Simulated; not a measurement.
# CoF6Pt, LDA with spin-orbit coupling: a self-consistent calculation at fixed positions

Program: an electronic-structure code (development build), plane waves with its own PAW datasets. The cell is a known structure type with other elements put in, then strained and with its atoms displaced. It was generated, and needn't be a real material.

## Input

Lengths are in Å, energies in eV and positions fractional. Keys for the starting density, mixing and convergence are left out.

```yaml
crystal:
  lattice:
    - [5.082079, -0.002972, -9.8e-05]
    - [-2.543613, 4.400424, 0.002691]
    - [-2.541988, 1.470621, 4.698139]
  atoms:
    - { symbol: Co, position: [0.500578, 0.488534, 0.525181], spin: 3, spin_axis: [0.98994, -0.1342, -0.04475] }
    - { symbol: F, position: [0.2449, 0.123345, 0.744025] }
    - { symbol: F, position: [0.895614, 0.386598, 0.746703] }
    - { symbol: F, position: [0.641295, 0.768598, 0.74896] }
    - { symbol: F, position: [0.757945, 0.873907, 0.246102] }
    - { symbol: F, position: [0.126424, 0.655299, 0.240905] }
    - { symbol: F, position: [0.364562, 0.225382, 0.280396] }
    - { symbol: Pt, position: [0.982792, 0.998408, 0.99089] }
kpoints:
  mp_grid: { grid: [4, 4, 4], shift: [0.5, 0.5, 0.5] }
magnetization:
  noncollinear: true
  spin_orbit: true
scf:
  occupations: { method: fermi_dirac }
hamiltonian:
  pseudopotentials: { kind: paw_fr }
  xc: lda
basis:
  ecutwfc: 420
```

## Result

- Free energy: -22098.2567 eV per cell, -2762.2821 eV per atom (its zero depends on the PAW datasets)
- Energy extrapolated to zero smearing: -22098.1750 eV per cell
- Valence electrons: 77
- k-points at the start of the run: 64
- Spin: spinor wavefunctions
- Total spin moment of the cell: about (0.2, -3.0, 0.2) μB

Electrons near each atom are the smooth valence density's integral over a sphere (radii in Å: Co 1.39, F 0.96, Pt 1.40). The spheres may overlap, only waves up to 11 Å⁻¹ are summed, and the values aren't ionic charges. The spin moments are the program's own, under a smooth weight round each atom that overlaps its neighbours', so an atom can show some of a neighbour's spin and they needn't add up to the total.

| Atom | Electrons | Spin moment (x, y, z), μB |
|---|---|---|
| Co 1 | 16.62 | 0.18, -2.51, 0.17 |
| F 2 | 6.69 | 0.01, -0.20, 0.02 |
| F 3 | 6.69 | 0.01, -0.15, 0.01 |
| F 4 | 6.75 | 0.01, -0.15, 0.01 |
| F 5 | 6.70 | 0.00, -0.09, 0.01 |
| F 6 | 6.71 | 0.00, -0.09, 0.00 |
| F 7 | 6.65 | 0.01, -0.14, 0.01 |
| Pt 8 | 17.59 | -0.03, -0.03, 0.00 |

Long-wave Fourier components of the smooth valence density, as the integral over the cell of the density times exp(-iG·r), in electrons:

| h k l | d, Å | Re | Im |
|---|---|---|---|
| 0 0 1 | 4.697 | -1.43 | 3.14 |
| 1 -1 -1 | 4.203 | 0.38 | 0.31 |
| 1 0 0 | 4.199 | 0.91 | 0.95 |
| 0 1 0 | 4.198 | 1.55 | 0.27 |
| 0 1 1 | 3.733 | 31.0 | 0.07 |
| 1 -1 0 | 3.733 | 30.6 | -1.02 |
| 1 0 -1 | 3.730 | 31.6 | 3.03 |
| 1 -1 -2 | 2.752 | 15.9 | 1.89 |
| 1 0 1 | 2.750 | 17.7 | 0.92 |
| 0 1 -1 | 2.748 | 16.2 | 4.86 |
| 1 -2 -1 | 2.541 | 6.51 | -1.09 |
| 2 -1 -1 | 2.541 | 8.35 | 2.96 |
| 1 1 0 | 2.539 | 5.34 | 1.83 |
| 0 1 2 | 2.374 | -1.98 | 2.77 |

This state isn't known to be the ground state.
